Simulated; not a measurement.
# Ba2YCu3O7, PBE: a self-consistent calculation at fixed positions

Program: an electronic-structure code (development build), plane waves with its own PAW datasets. The cell is strained, with displaced atoms. It was generated, and needn't be a real material.

## Input

Lengths are in Å, energies in eV and positions fractional. Keys for the starting density, mixing and convergence are left out.

```yaml
crystal:
  lattice:
    - [3.718489, 0.018784, -0.04216]
    - [0.019108, 3.90551, 0.005401]
    - [-0.12875, 0.016212, 11.804879]
  atoms:
    - { symbol: Ba, position: [0.497803, 0.535196, 0.167585] }
    - { symbol: Ba, position: [0.530469, 0.549866, 0.800457] }
    - { symbol: "Y", position: [0.481687, 0.520754, 0.495621] }
    - { symbol: Cu, position: [0.941982, 0.99972, 0.992721] }
    - { symbol: Cu, position: [0.979798, 0.984458, 0.353056] }
    - { symbol: Cu, position: [0.034108, 0.973707, 0.648883] }
    - { symbol: O, position: [0.01901, 0.087314, 0.153177] }
    - { symbol: O, position: [0.9718, 0.974051, 0.836188] }
    - { symbol: O, position: [0.535127, 0.986392, 0.375502] }
    - { symbol: O, position: [0.471498, 0.961998, 0.618118] }
    - { symbol: O, position: [0.03499, 0.480342, 0.36285] }
    - { symbol: O, position: [0.999632, 0.456629, 0.617111] }
    - { symbol: O, position: [0.004049, 0.510901, 0.004355] }
kpoints:
  mp_grid: { grid: [5, 5, 2], shift: [0.0, 0.5, 0.5] }
magnetization:
  spin_polarized: false
scf:
  occupations: { method: fermi_dirac }
  lower_state_search: "off"
hamiltonian:
  pseudopotentials: { kind: paw }
  xc: pbe
basis:
  ecutwfc: 420
```

## Result

- Free energy: -39599.4877 eV per cell, -3046.1144 eV per atom (its zero depends on the PAW datasets)
- Energy extrapolated to zero smearing: -39599.4188 eV per cell
- Valence electrons: 130
- k-points at the start of the run: 25
- Spin: not polarised

Electrons near each atom are the smooth valence density's integral over a sphere (radii in Å: Ba 1.40, Y 1.40, Cu 1.40, O 0.95). The spheres may overlap, only waves up to 11 Å⁻¹ are summed, and the values aren't ionic charges.

| Atom | Electrons |
|---|---|
| Ba 1 | 7.45 |
| Ba 2 | 7.49 |
| Y 3 | 9.01 |
| Cu 4 | 19.18 |
| Cu 5 | 19.56 |
| Cu 6 | 19.63 |
| O 7 | 5.60 |
| O 8 | 5.66 |
| O 9 | 5.78 |
| O 10 | 5.81 |
| O 11 | 5.67 |
| O 12 | 5.69 |
| O 13 | 5.59 |

Long-wave Fourier components of the smooth valence density, as its integral over the cell times exp(-iG·r), in electrons:

| h k l | d, Å | Re | Im |
|---|---|---|---|
| 0 0 1 | 11.803 | -11.0 | 0.79 |
| 0 0 2 | 5.901 | 7.69 | -0.42 |
| 0 0 3 | 3.934 | 38.5 | -1.48 |
| 0 1 0 | 3.905 | 35.1 | 5.96 |
| 1 0 0 | 3.718 | 44.6 | 3.62 |
| 0 1 1 | 3.711 | -4.79 | -0.96 |
| 0 1 -1 | 3.704 | 3.67 | -4.62 |
| 1 0 -1 | 3.569 | 6.94 | 7.54 |
| 1 0 1 | 3.523 | 11.6 | 8.03 |
| 0 1 2 | 3.261 | -3.83 | 2.10 |
| 0 1 -2 | 3.252 | 0.18 | -3.89 |
| 1 0 -2 | 3.178 | 12.9 | 2.57 |
| 1 0 2 | 3.114 | -2.72 | 5.88 |
| 0 0 4 | 2.951 | -24.4 | -0.67 |

This state isn't known to be the ground state.
